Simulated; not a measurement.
# Tb2Os4, PBE: a self-consistent calculation at fixed positions

Program: an electronic-structure code (development build), plane waves with its own PAW datasets. The cell is a known structure type with other elements put in, then strained and with its atoms displaced. It was generated, and needn't be a real material.

## Input

Lengths are in Å, energies in eV and positions fractional. Keys for the starting density, mixing and convergence are left out.

```yaml
crystal:
  lattice:
    - [-0.015438, 3.819701, 3.860649]
    - [3.887496, -0.054827, 3.900038]
    - [3.815295, 3.78689, 0.017373]
  atoms:
    - { symbol: Tb, position: [0.987455, 0.003863, 0.984554] }
    - { symbol: Tb, position: [0.251504, 0.224078, 0.253874] }
    - { symbol: Os, position: [0.646799, 0.596744, 0.636827] }
    - { symbol: Os, position: [0.123962, 0.631861, 0.623058] }
    - { symbol: Os, position: [0.620955, 0.600834, 0.137553] }
    - { symbol: Os, position: [0.63844, 0.122849, 0.603901] }
kpoints:
  mp_grid: { grid: [4, 4, 4], shift: [0.0, 0.0, 0.0] }
magnetization:
  spin_polarized: false
scf:
  occupations: { method: fermi_dirac }
  lower_state_search: "off"
hamiltonian:
  pseudopotentials: { kind: paw }
  xc: pbe
basis:
  ecutwfc: 420
```

## Result

- Free energy: -65416.5063 eV per cell, -10902.7510 eV per atom (its zero depends on the PAW datasets)
- Energy extrapolated to zero smearing: -65415.7410 eV per cell
- Valence electrons: 102
- k-points at the start of the run: 36
- Spin: not polarised

Electrons near each atom are the smooth valence density's integral over a sphere (radii in Å: Tb 1.40, Os 1.40). The spheres may overlap, only waves up to 11 Å⁻¹ are summed, and the values aren't ionic charges.

| Atom | Electrons |
|---|---|
| Tb 1 | 16.96 |
| Tb 2 | 16.95 |
| Os 3 | 14.84 |
| Os 4 | 14.83 |
| Os 5 | 14.85 |
| Os 6 | 14.84 |

Long-wave Fourier components of the smooth valence density, as the integral over the cell of the density times exp(-iG·r), in electrons:

| h k l | d, Å | Re | Im |
|---|---|---|---|
| 0 1 0 | 4.514 | -2.22 | -0.26 |
| 1 0 0 | 4.453 | -0.79 | 5.28 |
| 1 1 1 | 4.429 | -3.03 | -1.75 |
| 0 0 1 | 4.402 | -4.09 | 2.54 |
| 1 1 0 | 3.871 | 3.81 | -1.19 |
| 0 1 1 | 3.858 | -1.55 | -0.98 |
| 1 0 1 | 3.830 | -1.63 | 3.10 |
| 1 2 1 | 2.753 | 20.8 | 4.20 |
| 1 -1 0 | 2.749 | 20.9 | -3.93 |
| 0 1 -1 | 2.730 | 21.1 | 1.37 |
| 2 1 1 | 2.715 | 21.0 | 6.08 |
| 1 0 -1 | 2.713 | 21.1 | -3.10 |
| 1 1 2 | 2.688 | 20.6 | 5.92 |
| 0 2 1 | 2.351 | 15.2 | 19.3 |

This state isn't known to be the ground state. Spin polarisation was switched off, and a magnetic state may lie much lower.
